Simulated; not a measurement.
# P4O10, r2SCAN: a self-consistent calculation at fixed positions

Program: an electronic-structure code (development build), plane waves with its own PAW datasets. The cell is strained, with displaced atoms. It was generated, and needn't be a real material.

## Input

Lengths are in Å, energies in eV and positions fractional. Keys for the starting density, mixing and convergence are left out.

```yaml
crystal:
  lattice:
    - [-0.020359, 4.181896, 2.694944]
    - [-0.062672, -4.146284, 2.640054]
    - [8.02521, 0.024726, -2.796138]
  atoms:
    - { symbol: P, position: [0.339577, 0.009527, 0.34991] }
    - { symbol: P, position: [0.654265, 0.988571, 0.648833] }
    - { symbol: P, position: [0.748579, 0.908844, 0.152442] }
    - { symbol: P, position: [0.762728, 0.598483, 0.844614] }
    - { symbol: O, position: [0.503748, 0.337071, 0.385693] }
    - { symbol: O, position: [0.954327, 0.123238, 0.612062] }
    - { symbol: O, position: [0.876766, 0.208633, 0.112022] }
    - { symbol: O, position: [0.090727, 0.759343, 0.889649] }
    - { symbol: O, position: [0.459273, 0.817383, 0.227487] }
    - { symbol: O, position: [0.594421, 0.238686, 0.773682] }
    - { symbol: O, position: [0.977512, 0.835883, 0.277267] }
    - { symbol: O, position: [0.560502, 0.709066, 0.728194] }
    - { symbol: O, position: [0.360062, 0.861419, 0.508154] }
    - { symbol: O, position: [0.601862, 0.599543, 0.001466] }
kpoints:
  mp_grid: { grid: [4, 4, 3], shift: [0.5, 0.5, 0.0] }
magnetization:
  spin_polarized: false
scf:
  occupations: { method: fermi_dirac }
  lower_state_search: "off"
hamiltonian:
  pseudopotentials: { kind: paw }
  xc: r2scan
basis:
  ecutwfc: 500
```

## Result

- Free energy: -8725.4196 eV per cell, -623.2443 eV per atom (its zero depends on the PAW datasets)
- Energy extrapolated to zero smearing: -8725.4196 eV per cell
- Valence electrons: 80
- k-points at the start of the run: 24
- Spin: not polarised

Electrons near each atom are the smooth valence density's integral over a sphere (radii in Å: P 1.39, O 0.95). The spheres may overlap, only waves up to 11 Å⁻¹ are summed, and the values aren't ionic charges.

| Atom | Electrons |
|---|---|
| P 1 | 9.31 |
| P 2 | 9.53 |
| P 3 | 9.12 |
| P 4 | 9.40 |
| O 5 | 5.98 |
| O 6 | 5.88 |
| O 7 | 5.87 |
| O 8 | 5.95 |
| O 9 | 6.01 |
| O 10 | 6.08 |
| O 11 | 6.05 |
| O 12 | 6.05 |
| O 13 | 6.09 |
| O 14 | 6.01 |

Long-wave Fourier components of the smooth valence density, as its integral over the cell times exp(-iG·r), in electrons:

| h k l | d, Å | Re | Im |
|---|---|---|---|
| 0 0 1 | 7.980 | -0.15 | 0.19 |
| 1 0 -1 | 4.372 | 11.2 | 11.2 |
| 0 1 -1 | 4.335 | -11.4 | 11.0 |
| 1 0 0 | 4.324 | -11.1 | 11.0 |
| 0 1 0 | 4.263 | 10.8 | 10.7 |
| 1 -1 0 | 4.164 | 0.08 | -0.06 |
| 0 0 2 | 3.990 | -8.97 | -0.26 |
| 1 -1 1 | 3.708 | 2.89 | -0.56 |
| 1 -1 -1 | 3.675 | 3.08 | 0.46 |
| 1 0 -2 | 3.481 | -6.04 | -0.14 |
| 0 1 -2 | 3.475 | 0.84 | 6.35 |
| 1 0 1 | 3.409 | 0.87 | 6.22 |
| 0 1 1 | 3.366 | -7.24 | 0.60 |
| 1 -1 2 | 2.896 | 23.7 | 0.53 |

This state isn't known to be the ground state.
